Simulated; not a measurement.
# LaBAl2Si2, PBE: a self-consistent calculation at fixed positions

Program: an electronic-structure code (development build), plane waves with its own PAW datasets. The cell is a known structure type with other elements put in, at an estimated volume. It was generated, and needn't be a real material.

## Input

Lengths are in Å, energies in eV and positions fractional. Keys for the starting density, mixing and convergence are left out.

```yaml
crystal:
  lattice:
    - [4.25357, 0.0, 0.0]
    - [0.0, 4.25357, 0.0]
    - [0.0, 0.0, 5.71921]
  atoms:
    - { symbol: La, position: [0.0, 0.0, 0.5] }
    - { symbol: B, position: [0.0, 0.0, 0.0] }
    - { symbol: Al, position: [0.5, 0.5, 0.2537] }
    - { symbol: Al, position: [0.5, 0.5, 0.7463] }
    - { symbol: Si, position: [0.0, 0.5, 0.0] }
    - { symbol: Si, position: [0.5, 0.0, 0.0] }
kpoints:
  mp_grid: { grid: [4, 4, 3], shift: [0.0, 0.0, 0.0] }
magnetization:
  spin_polarized: false
scf:
  occupations: { method: fermi_dirac }
  lower_state_search: "off"
hamiltonian:
  pseudopotentials: { kind: paw }
  xc: pbe
basis:
  ecutwfc: 420
```

## Result

- Free energy: -8752.1908 eV per cell, -1458.6985 eV per atom (its zero depends on the PAW datasets)
- Energy extrapolated to zero smearing: -8752.1284 eV per cell
- Valence electrons: 28
- k-points at the start of the run: 12
- Spin: not polarised

Electrons near each atom are the smooth valence density's integral over a sphere (radii in Å: La 1.40, B 1.15, Al 1.40, Si 1.40). The spheres may overlap, only waves up to 11 Å⁻¹ are summed, and the values aren't ionic charges.

| Atom | Electrons |
|---|---|
| La 1 | 8.24 |
| B 2 | 2.93 |
| Al 3 | 2.26 |
| Al 4 | 2.26 |
| Si 5 | 3.62 |
| Si 6 | 3.62 |

Long-wave Fourier components of the smooth valence density, as its integral over the cell times exp(-iG·r), in electrons:

| h k l | d, Å | Re | Im |
|---|---|---|---|
| 0 0 1 | 5.719 | 0.06 | 0.00 |
| 0 1 0 | 4.254 | 5.77 | 0.00 |
| 1 0 0 | 4.254 | 5.77 | 0.00 |
| 0 1 1 | 3.413 | -3.13 | 0.00 |
| 0 1 -1 | 3.413 | -3.13 | 0.00 |
| 1 0 1 | 3.413 | -3.13 | 0.00 |
| 1 0 -1 | 3.413 | -3.13 | 0.00 |
| 1 1 0 | 3.008 | 4.31 | 0.00 |
| 1 -1 0 | 3.008 | 4.31 | 0.00 |
| 0 0 2 | 2.860 | 5.93 | 0.00 |
| 1 1 1 | 2.662 | -3.41 | 0.00 |
| 1 1 -1 | 2.662 | -3.41 | 0.00 |
| 1 -1 1 | 2.662 | -3.41 | 0.00 |
| 1 -1 -1 | 2.662 | -3.41 | 0.00 |

This state isn't known to be the ground state.
